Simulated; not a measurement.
# YHg, r2SCAN: a self-consistent calculation at fixed positions

Program: an electronic-structure code (development build), plane waves with its own PAW datasets. The cell is a known structure type with other elements put in, then strained and with its atoms displaced. It was generated, and needn't be a real material.

## Input

Lengths are in Å, energies in eV and positions fractional. Keys for the starting density, mixing and convergence are left out.

```yaml
crystal:
  lattice:
    - [3.557154, -0.020296, -0.000184]
    - [-0.020296, 3.649326, -0.015422]
    - [-0.000184, -0.015422, 3.604141]
  atoms:
    - { symbol: "Y", position: [0.507931, 0.511133, 0.514759] }
    - { symbol: Hg, position: [0.973532, 0.014311, 0.973431] }
kpoints:
  mp_grid: { grid: [5, 5, 5], shift: [0.0, 0.0, 0.0] }
magnetization:
  spin_polarized: false
scf:
  occupations: { method: tetrahedron }
  lower_state_search: "off"
hamiltonian:
  pseudopotentials: { kind: paw }
  xc: r2scan
basis:
  ecutwfc: 500
```

## Result

- Free energy: -17688.5633 eV per cell, -8844.2816 eV per atom (its zero depends on the PAW datasets)
- Valence electrons: 31
- k-points at the start of the run: 63
- Spin: not polarised

Electrons near each atom are the smooth valence density's integral over a sphere (radii in Å: Y 1.40, Hg 1.40). The spheres may overlap, only waves up to 11 Å⁻¹ are summed, and the values aren't ionic charges.

| Atom | Electrons |
|---|---|
| Y 1 | 8.87 |
| Hg 2 | 18.80 |

Long-wave Fourier components of the smooth valence density, as its integral over the cell times exp(-iG·r), in electrons:

| h k l | d, Å | Re | Im |
|---|---|---|---|
| 0 1 0 | 3.649 | 8.03 | -0.85 |
| 0 0 1 | 3.604 | 7.87 | 2.99 |
| 1 0 0 | 3.557 | 7.82 | 2.68 |
| 0 1 -1 | 2.575 | 14.7 | -2.65 |
| 1 -1 0 | 2.562 | 14.6 | 2.81 |
| 0 1 1 | 2.553 | 14.8 | 0.15 |
| 1 1 0 | 2.533 | 14.7 | 0.32 |
| 1 0 -1 | 2.532 | 14.8 | 0.17 |
| 1 0 1 | 2.531 | 14.1 | 2.88 |
| 1 -1 1 | 2.094 | 4.29 | 3.61 |
| 1 -1 -1 | 2.082 | 4.97 | 0.37 |
| 1 1 -1 | 2.078 | 4.94 | -0.65 |
| 1 1 1 | 2.066 | 4.76 | 2.60 |
| 0 2 0 | 1.825 | 8.76 | -1.50 |

This state isn't known to be the ground state.
